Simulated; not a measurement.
# Nd2Si4Fe2, a composed functional: a self-consistent calculation at fixed positions

Program: an electronic-structure code (development build), plane waves with its own PAW datasets. The cell is a crystal's, with a point defect. It was generated, and needn't be a real material.

## Input

Lengths are in Å, energies in eV and positions fractional. Keys for the starting density, mixing and convergence are left out.

```yaml
crystal:
  lattice:
    - [4.13602, 0.032171, 0.037983]
    - [2.001267, -8.35859, 0.112441]
    - [-0.037274, 0.044203, -3.838112]
  atoms:
    - { symbol: Nd, position: [0.077318, 0.791007, 0.738366] }
    - { symbol: Nd, position: [0.892697, 0.187922, 0.25721] }
    - { symbol: Si, position: [0.756706, 0.509231, 0.755569] }
    - { symbol: Fe, position: [0.221284, 0.509639, 0.225765] }
    - { symbol: Si, position: [0.441004, 0.082696, 0.752371] }
    - { symbol: Fe, position: [0.482669, 0.937946, 0.227202] }
    - { symbol: Si, position: [0.33501, 0.367154, 0.778834] }
    - { symbol: Si, position: [0.744393, 0.607005, 0.252816] }
kpoints:
  mp_grid: { grid: [5, 2, 5], shift: [0.0, 0.0, 0.0] }
magnetization:
  spin_polarized: false
scf:
  occupations: { method: fermi_dirac }
  lower_state_search: standard
hamiltonian:
  pseudopotentials: { kind: paw }
  xc: { exchange: r2scan, correlation: pbesol }
basis:
  ecutwfc: 500
```

## Result

- Free energy: -26250.2941 eV per cell, -3281.2868 eV per atom (its zero depends on the PAW datasets)
- Energy extrapolated to zero smearing: -26249.9574 eV per cell
- Valence electrons: 76
- k-points at the start of the run: 26
- Spin: not polarised

Electrons near each atom are the smooth valence density's integral over a sphere (radii in Å: Nd 1.40, Si 1.40, Fe 1.40). The spheres may overlap, only waves up to 11 Å⁻¹ are summed, and the values aren't ionic charges.

| Atom | Electrons |
|---|---|
| Nd 1 | 11.60 |
| Nd 2 | 11.62 |
| Si 3 | 4.12 |
| Fe 4 | 16.55 |
| Si 5 | 3.84 |
| Fe 6 | 15.92 |
| Si 7 | 4.02 |
| Si 8 | 4.59 |

Long-wave Fourier components of the smooth valence density, as the integral over the cell of the density times exp(-iG·r), in electrons:

| h k l | d, Å | Re | Im |
|---|---|---|---|
| 0 1 0 | 8.372 | 1.41 | 5.33 |
| 0 2 0 | 4.186 | 11.9 | 3.69 |
| 1 0 0 | 4.030 | 1.09 | -11.5 |
| 1 1 0 | 3.999 | -3.61 | 7.68 |
| 0 0 1 | 3.837 | 3.25 | -22.1 |
| 0 1 -1 | 3.519 | 5.69 | 0.31 |
| 0 1 1 | 3.458 | -7.06 | 0.34 |
| 1 -1 0 | 3.348 | -17.0 | 11.7 |
| 1 2 0 | 3.297 | -9.98 | -20.7 |
| 0 2 -1 | 2.861 | 5.40 | 19.8 |
| 1 1 -1 | 2.803 | 0.18 | -8.21 |
| 1 0 -1 | 2.797 | 2.52 | -10.2 |
| 0 2 1 | 2.797 | 1.78 | -17.5 |
| 0 3 0 | 2.791 | -15.7 | 9.66 |

This state isn't known to be the ground state. Spin polarisation was switched off, and a magnetic state may lie much lower.
